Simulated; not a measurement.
# BeAl7N8, PBE: a self-consistent calculation at fixed positions

Program: an electronic-structure code (development build), plane waves with its own PAW datasets. The cell is a crystal's, with a point defect. It was generated, and needn't be a real material.

## Input

Lengths are in Å, energies in eV and positions fractional. Keys for the starting density, mixing and convergence are left out.

```yaml
crystal:
  lattice:
    - [0.0, 4.39058727, 4.39058727]
    - [4.39058727, 0.0, 4.39058727]
    - [4.39058727, 4.39058727, 0.0]
  atoms:
    - { symbol: Be, position: [0.0, 0.0, 0.0] }
    - { symbol: Al, position: [0.0, 0.0, 0.5] }
    - { symbol: Al, position: [0.0, 0.5, 0.0] }
    - { symbol: Al, position: [0.0, 0.5, 0.5] }
    - { symbol: Al, position: [0.5, 0.0, 0.0] }
    - { symbol: Al, position: [0.5, 0.0, 0.5] }
    - { symbol: Al, position: [0.5, 0.5, 0.0] }
    - { symbol: Al, position: [0.5, 0.5, 0.5] }
    - { symbol: "N", position: [0.126665969, 0.126665969, 0.126665969], spin: -0.51 }
    - { symbol: "N", position: [0.126665969, 0.126665969, 0.620002094], spin: 0.36 }
    - { symbol: "N", position: [0.126665969, 0.620002094, 0.126665969], spin: 0.51 }
    - { symbol: "N", position: [0.125, 0.625, 0.625] }
    - { symbol: "N", position: [0.620002094, 0.126665969, 0.126665969], spin: 0.36 }
    - { symbol: "N", position: [0.625, 0.125, 0.625] }
    - { symbol: "N", position: [0.625, 0.625, 0.125] }
    - { symbol: "N", position: [0.625, 0.625, 0.625] }
kpoints:
  mp_grid: { grid: [4, 4, 4], shift: [0.0, 0.0, 0.0] }
magnetization:
  spin_polarized: true
scf:
  occupations: { method: gaussian, width: 0.0219 }
hamiltonian:
  pseudopotentials: { kind: paw }
  xc: pbe
basis:
  ecutwfc: 420
```

## Result

- Free energy: -6945.6135 eV per cell, -434.1008 eV per atom (its zero depends on the PAW datasets)
- Valence electrons: 63
- Spin: collinear, with every site's spin moment under 0.01 μB

Electrons near each atom are the smooth valence density's integral over a sphere (radii in Å: Be 1.31, Al 1.40, N 1.02). The spheres may overlap, only waves up to 11 Å⁻¹ are summed, and the values aren't ionic charges.

| Atom | Electrons |
|---|---|
| Be 1 | 2.24 |
| Al 2 | 3.39 |
| Al 3 | 3.39 |
| Al 4 | 3.39 |
| Al 5 | 3.39 |
| Al 6 | 3.39 |
| Al 7 | 3.39 |
| Al 8 | 3.38 |
| N 9 | 5.04 |
| N 10 | 5.04 |
| N 11 | 5.04 |
| N 12 | 5.15 |
| N 13 | 5.04 |
| N 14 | 5.15 |
| N 15 | 5.15 |
| N 16 | 5.15 |

Long-wave Fourier components of the smooth valence density, as its integral over the cell times exp(-iG·r), in electrons:

| h k l | d, Å | Re | Im |
|---|---|---|---|
| 0 0 1 | 5.070 | -0.60 | -0.20 |
| 0 1 0 | 5.070 | -0.60 | -0.20 |
| 1 0 0 | 5.070 | -0.60 | -0.20 |
| 1 1 1 | 5.070 | -0.60 | 0.20 |
| 0 1 1 | 4.391 | -0.65 | 0.00 |
| 1 0 1 | 4.391 | -0.65 | 0.00 |
| 1 1 0 | 4.391 | -0.65 | 0.00 |
| 0 1 2 | 2.648 | 0.07 | 0.10 |
| 0 2 1 | 2.648 | 0.07 | 0.10 |
| 1 0 2 | 2.648 | 0.07 | 0.10 |
| 1 1 -1 | 2.648 | 0.07 | -0.10 |
| 1 2 0 | 2.648 | 0.07 | 0.10 |
| 1 2 2 | 2.648 | 0.07 | -0.10 |
| 1 -1 1 | 2.648 | 0.07 | -0.10 |

This state isn't known to be the ground state.
